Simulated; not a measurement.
# Ba2F2Zn2Sb2, a composed functional: a self-consistent calculation at fixed positions

Program: an electronic-structure code (development build), plane waves with its own PAW datasets. The cell is strained, with displaced atoms. It was generated, and needn't be a real material.

## Input

Lengths are in Å, energies in eV and positions fractional. Keys for the starting density, mixing and convergence are left out.

```yaml
crystal:
  lattice:
    - [4.563145, 0.013917, 0.046796]
    - [0.013917, 4.431869, -0.16678]
    - [0.103104, -0.367462, 9.802788]
  atoms:
    - { symbol: Ba, position: [0.744411, 0.71944, 0.358808] }
    - { symbol: Ba, position: [0.24461, 0.25344, 0.651162] }
    - { symbol: F, position: [0.311161, 0.815446, 0.559519] }
    - { symbol: F, position: [0.811669, 0.177208, 0.537661] }
    - { symbol: Zn, position: [0.216998, 0.768438, 0.997992] }
    - { symbol: Zn, position: [0.730967, 0.22207, 0.011114] }
    - { symbol: Sb, position: [0.231758, 0.249222, 0.161917] }
    - { symbol: Sb, position: [0.773305, 0.767009, 0.82167] }
kpoints:
  mp_grid: { grid: [4, 4, 2], shift: [0.5, 0.0, 0.5] }
magnetization:
  spin_polarized: false
scf:
  occupations: { method: fermi_dirac }
  lower_state_search: "off"
hamiltonian:
  pseudopotentials: { kind: paw }
  xc: { exchange: r2scan, correlation: pbe }
basis:
  ecutwfc: 500
```

## Result

- Free energy: -33203.1334 eV per cell, -4150.3917 eV per atom (its zero depends on the PAW datasets)
- Energy extrapolated to zero smearing: -33203.1318 eV per cell
- Valence electrons: 88
- k-points at the start of the run: 16
- Spin: not polarised

Electrons near each atom are the smooth valence density's integral over a sphere (radii in Å: Ba 1.40, F 0.96, Zn 1.40, Sb 1.40). The spheres may overlap, only waves up to 11 Å⁻¹ are summed, and the values aren't ionic charges.

| Atom | Electrons |
|---|---|
| Ba 1 | 7.32 |
| Ba 2 | 7.58 |
| F 3 | 6.82 |
| F 4 | 6.77 |
| Zn 5 | 11.14 |
| Zn 6 | 11.13 |
| Sb 7 | 13.26 |
| Sb 8 | 13.21 |

Long-wave Fourier components of the smooth valence density, as its integral over the cell times exp(-iG·r), in electrons:

| h k l | d, Å | Re | Im |
|---|---|---|---|
| 0 0 1 | 9.780 | 12.9 | 4.63 |
| 0 0 2 | 4.890 | 14.6 | -9.80 |
| 1 0 0 | 4.562 | 3.96 | -0.02 |
| 0 1 0 | 4.422 | 8.31 | -0.08 |
| 1 0 1 | 4.168 | -7.22 | -0.85 |
| 0 1 -1 | 4.148 | 11.7 | -4.07 |
| 1 0 -1 | 4.101 | 11.4 | -1.78 |
| 0 1 1 | 3.921 | -13.5 | 2.22 |
| 0 1 -2 | 3.410 | 31.0 | 1.22 |
| 1 0 2 | 3.372 | -24.3 | 0.39 |
| 1 0 -2 | 3.301 | 23.3 | -0.70 |
| 0 0 3 | 3.260 | -0.99 | 4.00 |
| 1 1 0 | 3.187 | 0.85 | 0.01 |
| 0 1 2 | 3.164 | -16.8 | -4.34 |

This state isn't known to be the ground state.
